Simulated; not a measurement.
# F12Cd2Sn2, r2SCAN: a self-consistent calculation at fixed positions

Program: an electronic-structure code (development build), plane waves with its own PAW datasets. The cell is a slab in vacuum. It was generated, and needn't be a real material.

## Input

Lengths are in Å, energies in eV and positions fractional. Keys for the starting density, mixing and convergence are left out.

```yaml
crystal:
  lattice:
    - [5.348112, 0.0, 0.0]
    - [-0.032374, -7.821463, 0.0]
    - [0.0, 0.0, 22.21699012]
  atoms:
    - { symbol: F, position: [0.963499, 0.986193, 0.43782337] }
    - { symbol: F, position: [0.463721, 0.432367, 0.56538683] }
    - { symbol: F, position: [0.392055, 0.801397, 0.38259008] }
    - { symbol: F, position: [0.889017, 0.252816, 0.51408371] }
    - { symbol: F, position: [0.377438, 0.159237, 0.49029104] }
    - { symbol: F, position: [0.882074, 0.637488, 0.61740992] }
    - { symbol: F, position: [0.679566, 0.331326, 0.39291867] }
    - { symbol: F, position: [0.199699, 0.79644, 0.52360445] }
    - { symbol: F, position: [0.259847, 0.506682, 0.44298913] }
    - { symbol: F, position: [0.75533, 0.97639, 0.57258799] }
    - { symbol: F, position: [0.78524, 0.608726, 0.46981476] }
    - { symbol: F, position: [0.277464, 0.077222, 0.60181816] }
    - { symbol: Cd, position: [0.600868, 0.878418, 0.47742094] }
    - { symbol: Cd, position: [0.083495, 0.364753, 0.60867581] }
    - { symbol: Sn, position: [0.604969, 0.401765, 0.47789189] }
    - { symbol: Sn, position: [0.092218, 0.850616, 0.6079324] }
kpoints:
  mp_grid: { grid: [4, 3, 1], shift: [0.5, 0.0, 0.0] }
magnetization:
  spin_polarized: false
scf:
  occupations: { method: fermi_dirac }
  lower_state_search: "off"
hamiltonian:
  pseudopotentials: { kind: paw }
  xc: r2scan
efield:
  axis: 3
  dipole_correction: true
  amplitude: -0.257
basis:
  ecutwfc: 500
```

## Result

- Free energy: -38323.7569 eV per cell, -2395.2348 eV per atom (its zero depends on the PAW datasets)
- Energy extrapolated to zero smearing: -38323.5107 eV per cell
- Valence electrons: 152
- k-points at the start of the run: 6
- Spin: not polarised

Electrons near each atom are the smooth valence density's integral over a sphere (radii in Å: F 0.96, Cd 1.40, Sn 1.40). The spheres may overlap, only waves up to 11 Å⁻¹ are summed, and the values aren't ionic charges.

| Atom | Electrons |
|---|---|
| F 1 | 6.47 |
| F 2 | 6.70 |
| F 3 | 6.40 |
| F 4 | 6.66 |
| F 5 | 6.62 |
| F 6 | 6.70 |
| F 7 | 6.61 |
| F 8 | 6.69 |
| F 9 | 6.57 |
| F 10 | 6.66 |
| F 11 | 6.75 |
| F 12 | 6.68 |
| Cd 13 | 18.29 |
| Cd 14 | 18.26 |
| Sn 15 | 12.38 |
| Sn 16 | 12.29 |

Long-wave Fourier components of the smooth valence density, as its integral over the cell times exp(-iG·r), in electrons:

| h k l | d, Å | Re | Im |
|---|---|---|---|
| 0 0 1 | 22.217 | -134 | 16.7 |
| 0 0 2 | 11.108 | 88.3 | -23.4 |
| 0 1 0 | 7.822 | -0.24 | 1.64 |
| 0 0 3 | 7.406 | -35.0 | 15.8 |
| 0 1 1 | 7.378 | 2.51 | -2.07 |
| 0 1 -1 | 7.378 | -3.98 | -0.39 |
| 0 1 2 | 6.395 | -2.66 | 1.08 |
| 0 1 -2 | 6.395 | 8.85 | -0.08 |
| 0 0 4 | 5.554 | -4.81 | 2.95 |
| 0 1 3 | 5.378 | 1.50 | 0.63 |
| 0 1 -3 | 5.378 | -12.4 | -1.58 |
| 1 0 0 | 5.348 | 1.05 | 1.72 |
| 1 0 1 | 5.199 | 13.9 | 17.4 |
| 1 0 -1 | 5.199 | -7.53 | -26.1 |

This state isn't known to be the ground state.
